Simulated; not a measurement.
# VF5Cs2Tl, r2SCAN: a self-consistent calculation at fixed positions

Program: an electronic-structure code (development build), plane waves with its own PAW datasets. The cell is a crystal's, with a point defect. It was generated, and needn't be a real material.

## Input

Lengths are in Å, energies in eV and positions fractional. Keys for the starting density, mixing and convergence are left out.

```yaml
crystal:
  lattice:
    - [-0.006956, 4.430126, 4.560953]
    - [4.420094, 0.015706, 4.538291]
    - [4.466636, 4.454006, -0.030837]
  atoms:
    - { symbol: V, position: [0.98548, 0.019962, 0.991011], spin: 2.0 }
    - { symbol: F, position: [0.794151, 0.225398, 0.218784] }
    - { symbol: F, position: [0.204197, 0.791009, 0.791377] }
    - { symbol: F, position: [0.795443, 0.201567, 0.802318] }
    - { symbol: F, position: [0.216214, 0.220259, 0.777402] }
    - { symbol: F, position: [0.806047, 0.769128, 0.23089] }
    - { symbol: Cs, position: [0.244373, 0.245724, 0.229846] }
    - { symbol: Cs, position: [0.737195, 0.774721, 0.733273] }
    - { symbol: Tl, position: [0.492324, 0.513177, 0.494197] }
kpoints:
  mp_grid: { grid: [4, 4, 4], shift: [0.5, 0.0, 0.5] }
magnetization:
  spin_polarized: true
scf:
  occupations: { method: fermi_dirac, width: 0.01 }
hamiltonian:
  pseudopotentials: { kind: paw }
  xc: r2scan
total_charge: -1
basis:
  ecutwfc: 500
```

## Result

- Free energy: -29796.0032 eV per cell, -3310.6670 eV per atom (its zero depends on the PAW datasets)
- Energy extrapolated to zero smearing: -29796.0016 eV per cell
- Valence electrons: 80
- k-points at the start of the run: 32
- Spin: collinear
- Total spin moment of the cell: about 3.6 μB

Electrons near each atom are the smooth valence density's integral over a sphere (radii in Å: V 1.40, F 0.96, Cs 1.40, Tl 1.40). The spheres may overlap, only waves up to 11 Å⁻¹ are summed, and the values aren't ionic charges. The spin moments are the program's own, from other spheres that don't overlap.

| Atom | Electrons | Spin moment, μB |
|---|---|---|
| V 1 | 13.68 | 1.72 |
| F 2 | 6.78 | 0.03 |
| F 3 | 6.78 | 0.03 |
| F 4 | 6.88 | 0.06 |
| F 5 | 6.77 | 0.03 |
| F 6 | 6.76 | 0.03 |
| Cs 7 | 6.73 | 0.03 |
| Cs 8 | 6.73 | 0.03 |
| Tl 9 | 11.30 | 0.05 |

Long-wave Fourier components of the smooth valence density, as its integral over the cell times exp(-iG·r), in electrons:

| h k l | d, Å | Re | Im |
|---|---|---|---|
| 0 0 1 | 5.213 | 7.74 | 6.20 |
| 1 0 0 | 5.175 | 9.47 | 6.38 |
| 1 1 1 | 5.166 | 7.40 | 5.85 |
| 0 1 0 | 5.141 | 8.29 | -6.75 |
| 1 1 0 | 4.565 | 17.1 | -0.68 |
| 0 1 1 | 4.447 | 17.2 | -0.79 |
| 1 0 1 | 4.434 | 29.3 | 2.59 |
| 1 0 -1 | 3.204 | 8.34 | 0.33 |
| 0 1 -1 | 3.183 | 18.3 | -7.89 |
| 2 1 1 | 3.178 | 19.5 | 6.10 |
| 1 2 1 | 3.166 | 7.41 | 0.43 |
| 1 1 2 | 3.154 | 18.4 | 5.95 |
| 1 -1 0 | 3.126 | 18.4 | 5.01 |
| 1 1 -1 | 2.751 | 0.98 | -5.20 |

This state isn't known to be the ground state.
